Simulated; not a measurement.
# VO, B3LYP: a self-consistent calculation at fixed positions

Program: an electronic-structure code (development build), plane waves with its own PAW datasets. The cell is a known structure type with other elements put in, then strained and with its atoms displaced. It was generated, and needn't be a real material.

## Input

Lengths are in Å, energies in eV and positions fractional. Keys for the starting density, mixing and convergence are left out.

```yaml
crystal:
  lattice:
    - [0.053344, 2.163484, 2.106184]
    - [2.229964, 0.004671, 2.154858]
    - [2.197521, 2.179715, 0.037113]
  atoms:
    - { symbol: V, position: [0.97487, 0.014365, 0.00702], spin: 2.0 }
    - { symbol: O, position: [0.506075, 0.489539, 0.510426] }
kpoints:
  mp_grid: { grid: [7, 7, 7], shift: [0, 0, 0] }
magnetization:
  spin_polarized: true
scf:
  occupations: { method: fermi_dirac }
hamiltonian:
  pseudopotentials: { kind: paw }
  xc: b3lyp
basis:
  ecutwfc: 420
```

## Result

- Free energy: -3488.4465 eV per cell, -1744.2232 eV per atom (its zero depends on the PAW datasets)
- Energy extrapolated to zero smearing: -3488.4462 eV per cell
- Valence electrons: 19
- k-points at the start of the run: 172
- Spin: collinear
- Total spin moment of the cell: about 3.0 μB

Electrons near each atom are the smooth valence density's integral over a sphere (radii in Å: V 1.40, O 0.95). The spheres may overlap, only waves up to 11 Å⁻¹ are summed, and the values aren't ionic charges. The spin moments are the program's own, from other spheres that don't overlap.

| Atom | Electrons | Spin moment, μB |
|---|---|---|
| V 1 | 12.43 | 2.25 |
| O 2 | 5.82 | 0.12 |

Long-wave Fourier components of the smooth valence density, as its integral over the cell times exp(-iG·r), in electrons:

| h k l | d, Å | Re | Im |
|---|---|---|---|
| 1 1 1 | 2.525 | 3.43 | 0.33 |
| 0 1 0 | 2.518 | 3.40 | -0.94 |
| 0 0 1 | 2.467 | 3.36 | -0.06 |
| 1 0 0 | 2.443 | 3.25 | 1.29 |
| 0 1 1 | 2.186 | 9.85 | -0.86 |
| 1 0 1 | 2.169 | 9.76 | 0.37 |
| 1 1 0 | 2.111 | 9.48 | 0.51 |
| 1 2 1 | 1.550 | 6.01 | -0.22 |
| 1 1 2 | 1.547 | 5.99 | -0.29 |
| 1 -1 0 | 1.532 | 5.75 | 0.78 |
| 0 1 -1 | 1.517 | 5.74 | 0.07 |
| 2 1 1 | 1.508 | 5.63 | 0.55 |
| 1 0 -1 | 1.489 | 5.47 | 0.80 |
| 1 2 2 | 1.331 | 1.61 | -0.27 |

This state isn't known to be the ground state. A hybrid can settle in a wrong state on a partly filled d or f shell, so these values are doubtful.
